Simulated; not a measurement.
# CsLiO3, r2SCAN with spin-orbit coupling: a self-consistent calculation at fixed positions

Program: an electronic-structure code (development build), plane waves with its own PAW datasets. The cell is a known structure type with other elements put in, then strained and with its atoms displaced. It was generated, and needn't be a real material.

## Input

Lengths are in Å, energies in eV and positions fractional. Keys for the starting density, mixing and convergence are left out.

```yaml
crystal:
  lattice:
    - [2.97964, 1.718691, 2.387961]
    - [-2.991105, 1.662033, 2.442084]
    - [-0.0548, -3.406139, 2.432999]
  atoms:
    - { symbol: Cs, position: [0.327837, 0.298297, 0.333805] }
    - { symbol: Li, position: [0.822773, 0.797429, 0.822222] }
    - { symbol: O, position: [0.828064, 0.401635, 0.816709] }
    - { symbol: O, position: [0.815665, 0.805573, 0.407745] }
    - { symbol: O, position: [0.395119, 0.795796, 0.807106] }
kpoints:
  mp_grid: { grid: [4, 4, 4], shift: [0.0, 0.0, 0.5] }
magnetization:
  noncollinear: true
  spin_orbit: true
scf:
  occupations: { method: fermi_dirac, width: 0.0133 }
hamiltonian:
  pseudopotentials: { kind: paw_fr }
  xc: r2scan
basis:
  ecutwfc: 500
```

## Result

- Free energy: -7575.3325 eV per cell, -1515.0665 eV per atom (its zero depends on the PAW datasets)
- Energy extrapolated to zero smearing: -7575.3294 eV per cell
- Valence electrons: 30
- k-points at the start of the run: 32
- Spin: spinor wavefunctions, with every site's spin moment under 0.01 μB

Electrons near each atom are the smooth valence density's integral over a sphere (radii in Å: Cs 1.40, Li 1.40, O 0.95). The spheres may overlap, only waves up to 11 Å⁻¹ are summed, and the values aren't ionic charges.

| Atom | Electrons |
|---|---|
| Cs 1 | 6.68 |
| Li 2 | 4.98 |
| O 3 | 5.33 |
| O 4 | 5.32 |
| O 5 | 5.31 |

Long-wave Fourier components of the smooth valence density, as its integral over the cell times exp(-iG·r), in electrons:

| h k l | d, Å | Re | Im |
|---|---|---|---|
| 0 1 0 | 4.202 | -1.84 | 4.21 |
| 1 0 0 | 4.187 | -0.96 | 3.75 |
| 0 0 1 | 4.185 | -1.94 | 4.46 |
| 0 1 1 | 3.003 | -5.10 | -2.38 |
| 1 -1 0 | 2.985 | 1.61 | -0.51 |
| 1 0 -1 | 2.977 | 1.74 | -0.30 |
| 1 1 0 | 2.948 | -4.47 | -1.98 |
| 1 0 1 | 2.943 | -3.41 | -1.00 |
| 0 1 -1 | 2.929 | 1.65 | 0.83 |
| 1 -1 -1 | 2.460 | -4.95 | 8.23 |
| 1 1 1 | 2.421 | 10.5 | -1.87 |
| 1 -1 1 | 2.401 | -6.13 | -7.36 |
| 1 1 -1 | 2.399 | -4.94 | -7.86 |
| 0 2 0 | 2.101 | -5.98 | 7.92 |

A later search on this cell and these settings reached a state 423 meV per atom lower, so the state above isn't the ground state.
